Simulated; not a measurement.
# ZrRb2Cl6, a composed functional: a self-consistent calculation at fixed positions

Program: an electronic-structure code (development build), plane waves with its own PAW datasets. The cell is a known structure type with other elements put in, at an estimated volume, with no exact symmetry. It was generated, and needn't be a real material.

## Input

Lengths are in Å, energies in eV and positions fractional. Keys for the starting density, mixing and convergence are left out.

```yaml
crystal:
  lattice:
    - [-0.00327072, 5.14781689, 5.13165887]
    - [5.10964787, 0.00937313, 5.11901501]
    - [5.11014276, 5.13566694, 0.00887923]
  atoms:
    - { symbol: Zr, position: [0.011358, 0.013339, 0.998336] }
    - { symbol: Rb, position: [0.270421, 0.244524, 0.243503] }
    - { symbol: Rb, position: [0.746991, 0.752325, 0.775696] }
    - { symbol: Cl, position: [0.746045, 0.242942, 0.248847] }
    - { symbol: Cl, position: [0.249066, 0.766102, 0.255618] }
    - { symbol: Cl, position: [0.268532, 0.720459, 0.813] }
    - { symbol: Cl, position: [0.781841, 0.216407, 0.758271] }
    - { symbol: Cl, position: [0.251712, 0.254137, 0.750717] }
    - { symbol: Cl, position: [0.770737, 0.762466, 0.224971] }
kpoints:
  mp_grid: { grid: [3, 3, 3], shift: [0.5, 0.0, 0.5] }
magnetization:
  spin_polarized: false
scf:
  occupations: { method: methfessel_paxton, width: 0.0415 }
  lower_state_search: "off"
hamiltonian:
  pseudopotentials: { kind: paw }
  xc: { exchange: rpw86, correlation: lyp }
basis:
  ecutwfc: 420
```

## Result

- Free energy: -17425.0220 eV per cell, -1936.1136 eV per atom (its zero depends on the PAW datasets)
- Energy extrapolated to zero smearing: -17425.0220 eV per cell
- Valence electrons: 72
- k-points at the start of the run: 14
- Spin: not polarised

Electrons near each atom are the smooth valence density's integral over a sphere (radii in Å: Zr 1.40, Rb 1.40, Cl 1.28). The spheres may overlap, only waves up to 11 Å⁻¹ are summed, and the values aren't ionic charges.

| Atom | Electrons |
|---|---|
| Zr 1 | 9.94 |
| Rb 2 | 7.41 |
| Rb 3 | 7.41 |
| Cl 4 | 6.24 |
| Cl 5 | 6.22 |
| Cl 6 | 6.25 |
| Cl 7 | 6.25 |
| Cl 8 | 6.23 |
| Cl 9 | 6.24 |

Long-wave Fourier components of the smooth valence density, as the integral over the cell of the density times exp(-iG·r), in electrons:

| h k l | d, Å | Re | Im |
|---|---|---|---|
| 1 0 0 | 5.926 | 9.44 | -0.76 |
| 1 1 1 | 5.921 | 10.5 | -1.50 |
| 0 0 1 | 5.908 | 14.2 | -0.44 |
| 0 1 0 | 5.907 | 11.0 | -0.68 |
| 1 0 1 | 5.137 | 6.50 | 0.03 |
| 1 1 0 | 5.121 | 6.95 | 0.88 |
| 0 1 1 | 5.112 | 7.05 | 1.27 |
| 2 1 1 | 3.634 | 7.80 | -1.93 |
| 1 -1 0 | 3.624 | 8.81 | 1.99 |
| 1 1 2 | 3.622 | 9.19 | 1.36 |
| 0 1 -1 | 3.619 | 7.79 | 2.90 |
| 1 0 -1 | 3.619 | 8.43 | -1.00 |
| 1 2 1 | 3.616 | 7.97 | -1.88 |
| 2 0 1 | 3.100 | 2.67 | 0.24 |

This state isn't known to be the ground state.
